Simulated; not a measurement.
# F6SnFe, RPBE: a self-consistent calculation at fixed positions

Program: an electronic-structure code (development build), plane waves with its own PAW datasets. The cell is a crystal's, with a point defect. It was generated, and needn't be a real material.

## Input

Lengths are in Å, energies in eV and positions fractional. Keys for the starting density, mixing and convergence are left out.

```yaml
crystal:
  lattice:
    - [5.315849, 0.005263, 0.001896]
    - [-2.653367, 4.614595, 0.019856]
    - [-2.654719, 1.557812, 4.749479]
  atoms:
    - { symbol: F, position: [0.422218, 0.982218, 0.239877] }
    - { symbol: F, position: [0.002264, 0.183102, 0.256584] }
    - { symbol: F, position: [0.808839, 0.578687, 0.247259] }
    - { symbol: F, position: [0.58067, 0.025348, 0.744852] }
    - { symbol: Sn, position: [0.991485, 0.804159, 0.757119] }
    - { symbol: F, position: [0.184397, 0.419488, 0.750386] }
    - { symbol: Fe, position: [0.502519, 0.498751, 0.503255] }
    - { symbol: F, position: [0.99223, 0.998498, 0.997694] }
kpoints:
  mp_grid: { grid: [4, 4, 4], shift: [0.5, 0.0, 0.0] }
magnetization:
  spin_polarized: false
scf:
  occupations: { method: fermi_dirac }
  lower_state_search: "off"
hamiltonian:
  pseudopotentials: { kind: paw }
  xc: rpbe
total_charge: 2
basis:
  ecutwfc: 420
```

## Result

- Free energy: -15374.0188 eV per cell, -1921.7523 eV per atom (its zero depends on the PAW datasets)
- Energy extrapolated to zero smearing: -15373.7645 eV per cell
- Valence electrons: 70
- k-points at the start of the run: 32
- Spin: not polarised

Electrons near each atom are the smooth valence density's integral over a sphere (radii in Å: F 0.96, Sn 1.40, Fe 1.40). The spheres may overlap, only waves up to 11 Å⁻¹ are summed, and the values aren't ionic charges.

| Atom | Electrons |
|---|---|
| F 1 | 6.36 |
| F 2 | 6.41 |
| F 3 | 6.35 |
| F 4 | 6.41 |
| Sn 5 | 11.65 |
| F 6 | 6.40 |
| Fe 7 | 14.51 |
| F 8 | 6.41 |

Long-wave Fourier components of the smooth valence density, as its integral over the cell times exp(-iG·r), in electrons:

| h k l | d, Å | Re | Im |
|---|---|---|---|
| 0 0 1 | 4.743 | -6.69 | 4.53 |
| 1 0 0 | 4.393 | 3.12 | 1.35 |
| 1 -1 -1 | 4.385 | -5.27 | -1.75 |
| 0 1 0 | 4.380 | 0.31 | 3.45 |
| 0 1 1 | 3.889 | 11.4 | 1.18 |
| 1 0 -1 | 3.861 | 13.6 | -3.62 |
| 1 -1 0 | 3.858 | 14.6 | -3.52 |
| 1 0 1 | 2.824 | 19.7 | 2.34 |
| 1 -1 -2 | 2.820 | 19.5 | 1.31 |
| 0 1 -1 | 2.806 | 21.6 | 0.47 |
| 1 1 0 | 2.666 | 3.40 | 2.54 |
| 1 -2 -1 | 2.662 | 0.49 | 1.74 |
| 2 -1 -1 | 2.658 | -0.19 | -1.19 |
| 0 1 2 | 2.433 | -10.3 | -1.47 |

This state isn't known to be the ground state.
